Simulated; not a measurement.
# Br6B2, PBE: a self-consistent calculation at fixed positions

Program: an electronic-structure code (development build), plane waves with its own PAW datasets. The cell matches entry 1511461 of the Crystallography Open Database, at 1.012 times its volume per atom.

## Input

Lengths are in Å, energies in eV and positions fractional. Keys for the starting density, mixing and convergence are left out.

```yaml
crystal:
  lattice:
    - [6.430989, 0.0, 0.0]
    - [-3.215495, 5.569401, 0.0]
    - [0.0, 0.0, 6.890776]
  atoms:
    - { symbol: Br, position: [0.3333, 0.0, 0.25] }
    - { symbol: Br, position: [0.3333, 0.3333, 0.75] }
    - { symbol: Br, position: [0.0, 0.3333, 0.25] }
    - { symbol: Br, position: [0.6667, 0.0, 0.75] }
    - { symbol: Br, position: [0.6667, 0.6667, 0.25] }
    - { symbol: Br, position: [1.0, 0.6667, 0.75] }
    - { symbol: B, position: [0.3333, 0.6667, 0.25] }
    - { symbol: B, position: [0.6666, 0.3333, 0.75] }
kpoints:
  mp_grid: { grid: [3, 3, 3], shift: [0.0, 0.0, 0.0] }
magnetization:
  spin_polarized: false
scf:
  occupations: { method: fermi_dirac }
  lower_state_search: "off"
hamiltonian:
  pseudopotentials: { kind: paw }
  xc: pbe
basis:
  ecutwfc: 420
```

## Result

- Free energy: -17012.2727 eV per cell, -2126.5341 eV per atom (its zero depends on the PAW datasets)
- Energy extrapolated to zero smearing: -17012.2727 eV per cell
- Valence electrons: 48
- k-points at the start of the run: 10
- Spin: not polarised

Electrons near each atom are the smooth valence density's integral over a sphere (radii in Å: Br 1.40, B 1.15). The spheres may overlap, only waves up to 11 Å⁻¹ are summed, and the values aren't ionic charges.

| Atom | Electrons |
|---|---|
| Br 1 | 5.99 |
| Br 2 | 5.99 |
| Br 3 | 5.99 |
| Br 4 | 5.99 |
| Br 5 | 5.99 |
| Br 6 | 5.99 |
| B 7 | 2.33 |
| B 8 | 2.33 |

Long-wave Fourier components of the smooth valence density, as its integral over the cell times exp(-iG·r), in electrons:

| h k l | d, Å | Re | Im |
|---|---|---|---|
| 0 1 0 | 5.569 | -2.15 | 0.00 |
| 1 -1 0 | 5.569 | -2.15 | 0.00 |
| 1 0 0 | 5.569 | -2.15 | 0.00 |
| 0 1 1 | 4.332 | 3.17 | 0.00 |
| 0 1 -1 | 4.332 | -3.17 | 0.00 |
| 1 -1 1 | 4.332 | 3.17 | 0.00 |
| 1 -1 -1 | 4.332 | -3.17 | 0.00 |
| 1 0 1 | 4.332 | -3.17 | 0.00 |
| 1 0 -1 | 4.332 | 3.17 | 0.00 |
| 0 0 2 | 3.445 | -23.8 | 0.00 |
| 1 -2 0 | 3.216 | -7.05 | 0.00 |
| 1 1 0 | 3.216 | -7.05 | 0.00 |
| 2 -1 0 | 3.216 | -7.05 | 0.00 |
| 0 1 2 | 2.930 | 1.20 | 0.00 |

This state isn't known to be the ground state.
